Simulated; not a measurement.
# O6PtNa2H6, a composed functional: a self-consistent calculation at fixed positions

Program: an electronic-structure code (development build), plane waves with its own PAW datasets. The cell is disordered. It was generated, and needn't be a real material.

## Input

Lengths are in Å, energies in eV and positions fractional. Keys for the starting density, mixing and convergence are left out.

```yaml
crystal:
  lattice:
    - [5.225164, -0.486974, 0.001127]
    - [-0.478297, 6.259633, 0.446231]
    - [0.138422, 0.195785, 4.497238]
  atoms:
    - { symbol: O, position: [0.680631, 0.562237, 0.929514] }
    - { symbol: O, position: [0.659849, 0.851796, 0.970164] }
    - { symbol: O, position: [0.434673, 0.006967, 0.756086] }
    - { symbol: O, position: [0.283614, 0.412259, 0.420968] }
    - { symbol: O, position: [0.635003, 0.191696, 0.989629] }
    - { symbol: O, position: [0.079773, 0.002823, 0.810963] }
    - { symbol: Pt, position: [0.989317, 0.901624, 0.329553] }
    - { symbol: Na, position: [0.199648, 0.609826, 0.90418] }
    - { symbol: Na, position: [0.770642, 0.383436, 0.454501] }
    - { symbol: H, position: [0.597017, 0.714178, 0.297955] }
    - { symbol: H, position: [0.627336, 0.907954, 0.545699] }
    - { symbol: H, position: [0.959902, 0.182254, 0.984211] }
    - { symbol: H, position: [0.430301, 0.347109, 0.12599] }
    - { symbol: H, position: [0.117064, 0.258667, 0.695134] }
    - { symbol: H, position: [0.34384, 0.674882, 0.399589] }
kpoints:
  mp_grid: { grid: [4, 3, 4], shift: [0.0, 0.5, 0.0] }
magnetization:
  spin_polarized: false
scf:
  occupations: { method: fermi_dirac }
  lower_state_search: "off"
hamiltonian:
  pseudopotentials: { kind: paw }
  xc: { exchange: r2scan, correlation: pbesol }
basis:
  ecutwfc: 500
```

## Result

- Free energy: -19022.0124 eV per cell, -1268.1342 eV per atom (its zero depends on the PAW datasets)
- Energy extrapolated to zero smearing: -19021.9280 eV per cell
- Valence electrons: 78
- k-points at the start of the run: 26
- Spin: not polarised

Electrons near each atom are the smooth valence density's integral over a sphere (radii in Å: O 0.95, Pt 1.40, Na 1.40, H 0.66). The spheres may overlap, only waves up to 11 Å⁻¹ are summed, and the values aren't ionic charges.

| Atom | Electrons |
|---|---|
| O 1 | 5.37 |
| O 2 | 5.33 |
| O 3 | 5.32 |
| O 4 | 5.45 |
| O 5 | 5.36 |
| O 6 | 5.41 |
| Pt 7 | 16.61 |
| Na 8 | 8.26 |
| Na 9 | 8.25 |
| H 10 | 0.48 |
| H 11 | 0.46 |
| H 12 | 0.46 |
| H 13 | 0.40 |
| H 14 | 0.46 |
| H 15 | 0.49 |

Long-wave Fourier components of the smooth valence density, as its integral over the cell times exp(-iG·r), in electrons:

| h k l | d, Å | Re | Im |
|---|---|---|---|
| 0 1 0 | 6.161 | 6.92 | 6.74 |
| 1 0 0 | 5.168 | 7.11 | 4.59 |
| 0 0 1 | 4.471 | 4.11 | 0.04 |
| 1 -1 0 | 4.345 | 5.44 | -6.86 |
| 0 1 1 | 3.840 | 3.15 | 6.19 |
| 1 1 0 | 3.661 | 12.1 | 8.22 |
| 1 0 1 | 3.462 | -3.66 | -7.80 |
| 0 1 -1 | 3.431 | 0.25 | 6.20 |
| 1 0 -1 | 3.306 | -14.1 | 11.3 |
| 1 -1 -1 | 3.187 | -2.63 | 16.0 |
| 0 2 0 | 3.080 | 13.3 | 12.0 |
| 1 -1 1 | 3.049 | -7.28 | -5.38 |
| 1 1 1 | 2.987 | 3.95 | -5.17 |
| 1 -2 0 | 2.872 | 13.1 | -14.3 |

This state isn't known to be the ground state.
